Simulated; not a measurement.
# H16Pt4Na7Zr, a composed functional: a self-consistent calculation at fixed positions

Program: an electronic-structure code (development build), plane waves with its own PAW datasets. The cell is a crystal's, with a point defect. It was generated, and needn't be a real material.

## Input

Lengths are in Å, energies in eV and positions fractional. Keys for the starting density, mixing and convergence are left out.

```yaml
crystal:
  lattice:
    - [-2.672009, 7.858097, 3.389889]
    - [8.038798, -2.654868, 3.490078]
    - [2.668524, 2.651382, -3.467029]
  atoms:
    - { symbol: H, position: [0.104024, 0.107334, 0.227956] }
    - { symbol: H, position: [0.094223, 0.598705, 0.702869] }
    - { symbol: H, position: [0.629852, 0.111384, 0.745503] }
    - { symbol: H, position: [0.606529, 0.608952, 0.197004] }
    - { symbol: H, position: [0.105379, 0.395986, 0.536559] }
    - { symbol: H, position: [0.08656, 0.864496, 0.018495] }
    - { symbol: H, position: [0.610384, 0.395911, 0.00176] }
    - { symbol: H, position: [0.592377, 0.88344, 0.536685] }
    - { symbol: H, position: [0.410043, 0.398042, 0.766653] }
    - { symbol: H, position: [0.40908, 0.896993, 0.295325] }
    - { symbol: H, position: [0.879545, 0.363701, 0.300732] }
    - { symbol: H, position: [0.90706, 0.888884, 0.795828] }
    - { symbol: H, position: [0.39598, 0.098189, 0.476311] }
    - { symbol: H, position: [0.3485, 0.589505, 0.997561] }
    - { symbol: H, position: [0.892614, 0.11095, 0.03126] }
    - { symbol: H, position: [0.879499, 0.60049, 0.49869] }
    - { symbol: Pt, position: [0.006346, 0.008343, 0.976925] }
    - { symbol: Pt, position: [0.000377, 0.50313, 0.493928] }
    - { symbol: Pt, position: [0.48616, 0.027297, 0.496773] }
    - { symbol: Pt, position: [0.502364, 0.492649, 0.000218] }
    - { symbol: Na, position: [0.366752, 0.105664, 0.992429] }
    - { symbol: Na, position: [0.358389, 0.61087, 0.49089] }
    - { symbol: Na, position: [0.886961, 0.156169, 0.456714] }
    - { symbol: Na, position: [0.86857, 0.635277, 0.979864] }
    - { symbol: Na, position: [0.126028, 0.368552, 0.986896] }
    - { symbol: Na, position: [0.112093, 0.87109, 0.494641] }
    - { symbol: Na, position: [0.624852, 0.372696, 0.474466] }
    - { symbol: Zr, position: [0.626444, 0.866498, 0.018052] }
kpoints:
  mp_grid: { grid: [2, 2, 4], shift: [0.0, 0.0, 0.5] }
magnetization:
  spin_polarized: false
scf:
  occupations: { method: methfessel_paxton, width: 0.029 }
  lower_state_search: "off"
hamiltonian:
  pseudopotentials: { kind: paw }
  xc: { exchange: { b88: 0.84, rpbe: 0.16 }, correlation: pbe }
basis:
  ecutwfc: 420
```

## Result

- Free energy: -65110.9298 eV per cell, -2325.3904 eV per atom (its zero depends on the PAW datasets)
- Energy extrapolated to zero smearing: -65110.9300 eV per cell
- Valence electrons: 163
- k-points at the start of the run: 8
- Spin: not polarised

Electrons near each atom are the smooth valence density's integral over a sphere (radii in Å: H 0.66, Pt 1.40, Na 1.40, Zr 1.40). The spheres may overlap, only waves up to 11 Å⁻¹ are summed, and the values aren't ionic charges.

| Atom | Electrons |
|---|---|
| H 1 | 0.69 |
| H 2 | 0.82 |
| H 3 | 0.62 |
| H 4 | 0.76 |
| H 5 | 0.74 |
| H 6 | 0.67 |
| H 7 | 0.77 |
| H 8 | 0.62 |
| H 9 | 0.74 |
| H 10 | 0.73 |
| H 11 | 0.69 |
| H 12 | 0.80 |
| H 13 | 1.30 |
| H 14 | 0.62 |
| H 15 | 0.70 |
| H 16 | 0.72 |
| Pt 17 | 17.40 |
| Pt 18 | 17.50 |
| Pt 19 | 17.60 |
| Pt 20 | 17.44 |
| Na 21 | 8.29 |
| Na 22 | 8.26 |
| Na 23 | 8.31 |
| Na 24 | 8.26 |
| Na 25 | 8.26 |
| Na 26 | 8.25 |
| Na 27 | 8.27 |
| Zr 28 | 9.69 |

Long-wave Fourier components of the smooth valence density, as the integral over the cell of the density times exp(-iG·r), in electrons:

| h k l | d, Å | Re | Im |
|---|---|---|---|
| 0 1 0 | 8.480 | 0.17 | -2.99 |
| 1 0 0 | 8.305 | 0.37 | -0.69 |
| 1 -1 0 | 7.502 | 0.73 | -3.23 |
| 0 0 1 | 5.098 | 1.16 | -1.75 |
| 1 1 0 | 5.061 | -1.21 | -0.56 |
| 1 -2 0 | 4.524 | -1.78 | -7.46 |
| 0 1 1 | 4.512 | 1.60 | 3.78 |
| 1 0 1 | 4.478 | 0.57 | 4.84 |
| 2 -1 0 | 4.445 | 1.04 | 5.54 |
| 0 2 0 | 4.240 | 54.5 | -3.94 |
| 0 1 -1 | 4.240 | 4.79 | 3.03 |
| 1 0 -1 | 4.223 | -4.13 | -0.56 |
| 1 -1 -1 | 4.223 | 57.1 | 0.89 |
| 1 -1 1 | 4.211 | 61.4 | 6.74 |

This state isn't known to be the ground state.
